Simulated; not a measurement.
# Eu2C4, PBE: a self-consistent calculation at fixed positions

Program: an electronic-structure code (development build), plane waves with its own PAW datasets. The cell matches entry 4324731 of the Crystallography Open Database, at 1.042 times its volume per atom.

## Input

Lengths are in Å, energies in eV and positions fractional. Keys for the starting density, mixing and convergence are left out.

```yaml
crystal:
  lattice:
    - [0.0, 0.0, 6.71985012]
    - [4.20794709, 0.0, 0.0]
    - [0.0, 4.20794709, 0.0]
  atoms:
    - { symbol: Eu, position: [0.0, 0.0, 0.0], spin: -6.19 }
    - { symbol: Eu, position: [0.5, 0.5, 0.5], spin: -6.19 }
    - { symbol: C, position: [0.412, 0.0, 0.0] }
    - { symbol: C, position: [0.912, 0.5, 0.5] }
    - { symbol: C, position: [0.088, 0.5, 0.5] }
    - { symbol: C, position: [0.588, 0.0, 0.0] }
kpoints:
  mp_grid: { grid: [3, 4, 4], shift: [0.5, 0.0, 0.0] }
magnetization:
  spin_polarized: true
scf:
  occupations: { method: fermi_dirac }
  lower_state_search: "off"
hamiltonian:
  pseudopotentials: { kind: paw }
  xc: pbe
basis:
  ecutwfc: 420
```

## Result

- Free energy: -18535.9506 eV per cell, -3089.3251 eV per atom (its zero depends on the PAW datasets)
- Valence electrons: 50
- Spin: collinear
- Total spin moment of the cell: about -13.8 μB

Electrons near each atom are the smooth valence density's integral over a sphere (radii in Å: Eu 1.40, C 1.06). The spheres may overlap, only waves up to 11 Å⁻¹ are summed, and the values aren't ionic charges. The spin moments are the program's own, from other spheres that don't overlap.

| Atom | Electrons | Spin moment, μB |
|---|---|---|
| Eu 1 | 14.68 | -6.68 |
| Eu 2 | 14.68 | -6.68 |
| C 3 | 4.39 | 0.01 |
| C 4 | 4.39 | 0.01 |
| C 5 | 4.39 | 0.01 |
| C 6 | 4.39 | 0.01 |

Long-wave Fourier components of the smooth valence density, as its integral over the cell times exp(-iG·r), in electrons:

| h k l | d, Å | Re | Im |
|---|---|---|---|
| 1 0 1 | 3.566 | 12.7 | 0.00 |
| 1 0 -1 | 3.566 | 12.7 | 0.00 |
| 1 1 0 | 3.566 | 12.7 | 0.00 |
| 1 -1 0 | 3.566 | 12.7 | 0.00 |
| 2 0 0 | 3.360 | 25.6 | 0.00 |
| 0 1 1 | 2.975 | 29.1 | 0.00 |
| 0 1 -1 | 2.975 | 29.1 | 0.00 |
| 2 1 1 | 2.228 | 16.9 | 0.00 |
| 2 1 -1 | 2.228 | 16.9 | 0.00 |
| 2 -1 1 | 2.228 | 16.9 | 0.00 |
| 2 -1 -1 | 2.228 | 16.9 | 0.00 |
| 0 0 2 | 2.104 | 18.7 | 0.00 |
| 0 2 0 | 2.104 | 18.7 | 0.00 |
| 3 0 1 | 1.977 | 12.1 | 0.00 |

This state isn't known to be the ground state.
